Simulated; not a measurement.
# Hg2Ca6H4, BLYP: a self-consistent calculation at fixed positions

Program: an electronic-structure code (development build), plane waves with its own PAW datasets. The cell is a known structure type with other elements put in, then strained and with its atoms displaced. It was generated, and needn't be a real material.

## Input

Lengths are in Å, energies in eV and positions fractional. Keys for the starting density, mixing and convergence are left out.

```yaml
crystal:
  lattice:
    - [4.478631, 5.694899, 0.02396]
    - [4.443633, -5.667629, 0.055657]
    - [-0.046816, 0.014522, -5.238698]
  atoms:
    - { symbol: Hg, position: [0.726222, 0.299964, 0.727529] }
    - { symbol: Hg, position: [0.318908, 0.647933, 0.244815] }
    - { symbol: Ca, position: [0.097845, 0.864332, 0.732678] }
    - { symbol: Ca, position: [0.915182, 0.133444, 0.231417] }
    - { symbol: Ca, position: [0.553728, 0.820544, 0.716323] }
    - { symbol: Ca, position: [0.412248, 0.192299, 0.222809] }
    - { symbol: Ca, position: [0.78808, 0.547861, 0.237712] }
    - { symbol: Ca, position: [0.183045, 0.382767, 0.75697] }
    - { symbol: H, position: [0.135754, 0.125668, 0.978899] }
    - { symbol: H, position: [0.831442, 0.866153, 0.496327] }
    - { symbol: H, position: [0.829716, 0.863751, 0.99739] }
    - { symbol: H, position: [0.15767, 0.161124, 0.52695] }
kpoints:
  mp_grid: { grid: [3, 3, 4], shift: [0.5, 0.5, 0.5] }
magnetization:
  spin_polarized: false
scf:
  occupations: { method: fermi_dirac, width: 0.0518 }
  lower_state_search: "off"
hamiltonian:
  pseudopotentials: { kind: paw }
  xc: blyp
basis:
  ecutwfc: 420
```

## Result

- Free energy: -38686.4640 eV per cell, -3223.8720 eV per atom (its zero depends on the PAW datasets)
- Energy extrapolated to zero smearing: -38686.4362 eV per cell
- Valence electrons: 104
- k-points at the start of the run: 18
- Spin: not polarised

Electrons near each atom are the smooth valence density's integral over a sphere (radii in Å: Hg 1.40, Ca 1.40, H 0.66). The spheres may overlap, only waves up to 11 Å⁻¹ are summed, and the values aren't ionic charges.

| Atom | Electrons |
|---|---|
| Hg 1 | 18.64 |
| Hg 2 | 18.61 |
| Ca 3 | 8.43 |
| Ca 4 | 8.51 |
| Ca 5 | 8.41 |
| Ca 6 | 8.41 |
| Ca 7 | 8.41 |
| Ca 8 | 8.54 |
| H 9 | 0.72 |
| H 10 | 0.67 |
| H 11 | 0.67 |
| H 12 | 0.71 |

Long-wave Fourier components of the smooth valence density, as its integral over the cell times exp(-iG·r), in electrons:

| h k l | d, Å | Re | Im |
|---|---|---|---|
| 1 0 0 | 7.038 | -3.65 | -0.10 |
| 0 1 0 | 6.996 | -10.5 | -6.28 |
| 1 -1 0 | 5.681 | -14.0 | 7.58 |
| 0 0 1 | 5.238 | -1.13 | 0.06 |
| 1 1 0 | 4.460 | 23.3 | -3.81 |
| 0 1 -1 | 4.229 | -11.4 | -7.70 |
| 1 0 -1 | 4.223 | 15.2 | -7.31 |
| 1 0 1 | 4.181 | -13.2 | 2.19 |
| 0 1 1 | 4.158 | 10.5 | 5.54 |
| 1 -1 1 | 3.862 | 9.05 | -6.68 |
| 1 -1 -1 | 3.840 | -4.60 | 6.71 |
| 2 0 0 | 3.519 | -20.9 | 5.92 |
| 0 2 0 | 3.498 | -20.3 | -1.66 |
| 2 -1 0 | 3.494 | 25.3 | -11.8 |

This state isn't known to be the ground state.
